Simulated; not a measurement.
# Rh3LuPb, r2SCAN +U: a self-consistent calculation at fixed positions

Program: an electronic-structure code (development build), plane waves with its own PAW datasets. The cell is a known structure type with other elements put in, at an estimated volume. It was generated, and needn't be a real material.

## Input

Lengths are in Å, energies in eV and positions fractional. Keys for the starting density, mixing and convergence are left out.

```yaml
crystal:
  lattice:
    - [4.52033521, 0.0, 0.0]
    - [0.0, 4.52033521, 0.0]
    - [0.0, 0.0, 4.52033521]
  atoms:
    - { symbol: Rh, position: [0.0, 0.5, 0.5] }
    - { symbol: Rh, position: [0.5, 0.0, 0.5] }
    - { symbol: Rh, position: [0.5, 0.5, 0.0] }
    - { symbol: Lu, position: [0.0, 0.0, 0.0] }
    - { symbol: Pb, position: [0.5, 0.5, 0.5] }
kpoints:
  mp_grid: { grid: [4, 4, 4], shift: [0.5, 0.5, 0.5] }
magnetization:
  spin_polarized: false
scf:
  occupations: { method: fermi_dirac, width: 0.0703 }
  lower_state_search: "off"
hamiltonian:
  pseudopotentials: { kind: paw }
  xc: r2scan
  hubbard:
    projectors: all-electron-ortho-atomic
    sites: [{ species: Rh, l: d, u: 3.15, j: 0.71 }]
basis:
  ecutwfc: 500
```

## Result

- Free energy: -45900.8865 eV per cell, -9180.1773 eV per atom (its zero depends on the PAW datasets)
- Energy extrapolated to zero smearing: -45900.8861 eV per cell
- Valence electrons: 90
- k-points at the start of the run: 4
- Spin: not polarised

Electrons near each atom are the smooth valence density's integral over a sphere (radii in Å: Rh 1.40, Lu 1.40, Pb 1.40). The spheres may overlap, only waves up to 11 Å⁻¹ are summed, and the values aren't ionic charges.

| Atom | Electrons |
|---|---|
| Rh 1 | 16.80 |
| Rh 2 | 16.80 |
| Rh 3 | 16.80 |
| Lu 4 | 22.59 |
| Pb 5 | 13.64 |

Eigenvalues of the Hubbard occupation matrices (for one spin):

- Rh 1 4d: 0.85 0.85 0.88 0.89 0.93
- Rh 2 4d: 0.85 0.85 0.88 0.89 0.93
- Rh 3 4d: 0.85 0.85 0.88 0.89 0.93

Long-wave Fourier components of the smooth valence density, as its integral over the cell times exp(-iG·r), in electrons:

| h k l | d, Å | Re | Im |
|---|---|---|---|
| 0 0 1 | 4.520 | -3.56 | 0.00 |
| 0 1 0 | 4.520 | -3.56 | 0.00 |
| 1 0 0 | 4.520 | -3.56 | 0.00 |
| 0 1 1 | 3.196 | 14.2 | 0.00 |
| 0 1 -1 | 3.196 | 14.2 | 0.00 |
| 1 0 1 | 3.196 | 14.2 | 0.00 |
| 1 0 -1 | 3.196 | 14.2 | 0.00 |
| 1 1 0 | 3.196 | 14.2 | 0.00 |
| 1 -1 0 | 3.196 | 14.2 | 0.00 |
| 1 1 1 | 2.610 | 37.7 | 0.00 |
| 1 1 -1 | 2.610 | 37.7 | 0.00 |
| 1 -1 1 | 2.610 | 37.7 | 0.00 |
| 1 -1 -1 | 2.610 | 37.7 | 0.00 |
| 0 0 2 | 2.260 | 43.4 | 0.00 |

This state isn't known to be the ground state.
